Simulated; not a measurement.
# Ca2PdO3, a composed functional: a self-consistent calculation at fixed positions

Program: an electronic-structure code (development build), plane waves with its own PAW datasets. The cell is a known structure type with other elements put in, at an estimated volume. It was generated, and needn't be a real material.

## Input

Lengths are in Å, energies in eV and positions fractional. Keys for the starting density, mixing and convergence are left out.

```yaml
crystal:
  lattice:
    - [0.0, 0.0, 3.614679]
    - [0.0, -3.844401, 0.0]
    - [6.282486, 1.9222, -1.807339]
  atoms:
    - { symbol: Ca, position: [0.3539, 0.3539, 0.7078] }
    - { symbol: Ca, position: [0.6461, 0.6461, 0.2922] }
    - { symbol: Pd, position: [0.0, 0.0, 0.0] }
    - { symbol: O, position: [0.0, 0.5, 0.0] }
    - { symbol: O, position: [0.1519, 0.1519, 0.3038] }
    - { symbol: O, position: [0.8481, 0.8481, 0.6962] }
kpoints:
  mp_grid: { grid: [5, 5, 3], shift: [0.5, 0.5, 0.0] }
magnetization:
  spin_polarized: false
scf:
  occupations: { method: fermi_dirac }
  lower_state_search: "off"
hamiltonian:
  pseudopotentials: { kind: paw }
  xc: { exchange: b88, correlation: pbe }
basis:
  ecutwfc: 420
```

## Result

- Free energy: -12343.9447 eV per cell, -2057.3241 eV per atom (its zero depends on the PAW datasets)
- Energy extrapolated to zero smearing: -12343.9439 eV per cell
- Valence electrons: 56
- k-points at the start of the run: 38
- Spin: not polarised

Electrons near each atom are the smooth valence density's integral over a sphere (radii in Å: Ca 1.40, Pd 1.40, O 0.95). The spheres may overlap, only waves up to 11 Å⁻¹ are summed, and the values aren't ionic charges.

| Atom | Electrons |
|---|---|
| Ca 1 | 8.40 |
| Ca 2 | 8.40 |
| Pd 3 | 18.19 |
| O 4 | 5.77 |
| O 5 | 5.66 |
| O 6 | 5.66 |

Long-wave Fourier components of the smooth valence density, as its integral over the cell times exp(-iG·r), in electrons:

| h k l | d, Å | Re | Im |
|---|---|---|---|
| 0 0 1 | 6.282 | 13.6 | 0.00 |
| 0 1 0 | 3.676 | 6.14 | 0.00 |
| 0 1 -1 | 3.676 | 6.14 | 0.00 |
| 1 0 0 | 3.474 | 15.6 | 0.00 |
| 1 0 -1 | 3.474 | 15.6 | 0.00 |
| 0 0 2 | 3.141 | -0.76 | 0.00 |
| 0 1 -2 | 2.832 | 8.28 | 0.00 |
| 0 1 1 | 2.832 | 8.28 | 0.00 |
| 1 0 1 | 2.736 | 16.2 | 0.00 |
| 1 0 -2 | 2.736 | 16.2 | 0.00 |
| 1 1 -1 | 2.633 | 24.4 | 0.00 |
| 1 -1 0 | 2.633 | 24.4 | 0.00 |
| 1 1 -2 | 2.429 | 0.65 | 0.00 |
| 1 -1 1 | 2.429 | 0.65 | 0.00 |

This state isn't known to be the ground state.
